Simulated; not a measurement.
# RhLiO2, a composed functional: a self-consistent calculation at fixed positions

Program: an electronic-structure code (development build), plane waves with its own PAW datasets. The cell is strained, with displaced atoms. It was generated, and needn't be a real material.

## Input

Lengths are in Å, energies in eV and positions fractional. Keys for the starting density, mixing and convergence are left out.

```yaml
crystal:
  lattice:
    - [3.002539, -0.022378, 0.094223]
    - [-1.520649, 2.644911, 0.007234]
    - [-1.359011, 0.988142, 4.586546]
  atoms:
    - { symbol: Rh, position: [0.025661, 0.995693, 0.008293], spin: 1.0 }
    - { symbol: Li, position: [0.496754, 0.494802, 0.502119] }
    - { symbol: O, position: [0.258151, 0.749487, 0.749564] }
    - { symbol: O, position: [0.760884, 0.274493, 0.24555] }
kpoints:
  mp_grid: { grid: [4, 4, 2], shift: [0, 0, 0] }
magnetization:
  spin_polarized: true
scf:
  occupations: { method: fermi_dirac, width: 0.0213 }
hamiltonian:
  pseudopotentials: { kind: paw }
  xc: { preset: r2scan0, exx: 0.367 }
basis:
  ecutwfc: 500
```

## Result

The hybrid ran on the mesh above. Its free energy and density were then corrected to a 7×7×4 mesh, by adding the change that an r2SCAN run showed between the two meshes.

- Free energy: -7754.8413 eV per cell, -1938.7103 eV per atom (its zero depends on the PAW datasets)
- Valence electrons: 32
- k-points at the start of the run: 20
- Spin: collinear, with every site's spin moment under 0.01 μB

Electrons near each atom are the smooth valence density's integral over a sphere (radii in Å: Rh 1.40, Li 1.40, O 0.95). The spheres may overlap, only waves up to 11 Å⁻¹ are summed, and the values aren't ionic charges.

| Atom | Electrons |
|---|---|
| Rh 1 | 16.52 |
| Li 2 | 3.45 |
| O 3 | 5.74 |
| O 4 | 5.77 |

Long-wave Fourier components of the smooth valence density, as the integral over the cell of the density times exp(-iG·r), in electrons:

| h k l | d, Å | Re | Im |
|---|---|---|---|
| 0 0 1 | 4.606 | 11.3 | -0.65 |
| 1 0 0 | 2.578 | 7.44 | -1.52 |
| 0 1 0 | 2.565 | 6.85 | 0.22 |
| 1 -1 -1 | 2.562 | 7.84 | -1.23 |
| 0 1 1 | 2.495 | 2.82 | 0.28 |
| 1 -1 0 | 2.482 | 2.62 | -1.82 |
| 1 0 -1 | 2.364 | 2.58 | -0.30 |
| 0 0 2 | 2.303 | 2.55 | -1.13 |
| 1 0 1 | 2.150 | 15.4 | -1.87 |
| 1 -1 -2 | 2.055 | 14.6 | -0.65 |
| 0 1 -1 | 2.051 | 14.6 | 0.06 |
| 0 1 2 | 1.948 | 5.33 | -0.53 |
| 1 -1 1 | 1.937 | 4.29 | -1.50 |
| 1 0 -2 | 1.820 | 4.16 | -0.39 |

This state isn't known to be the ground state.
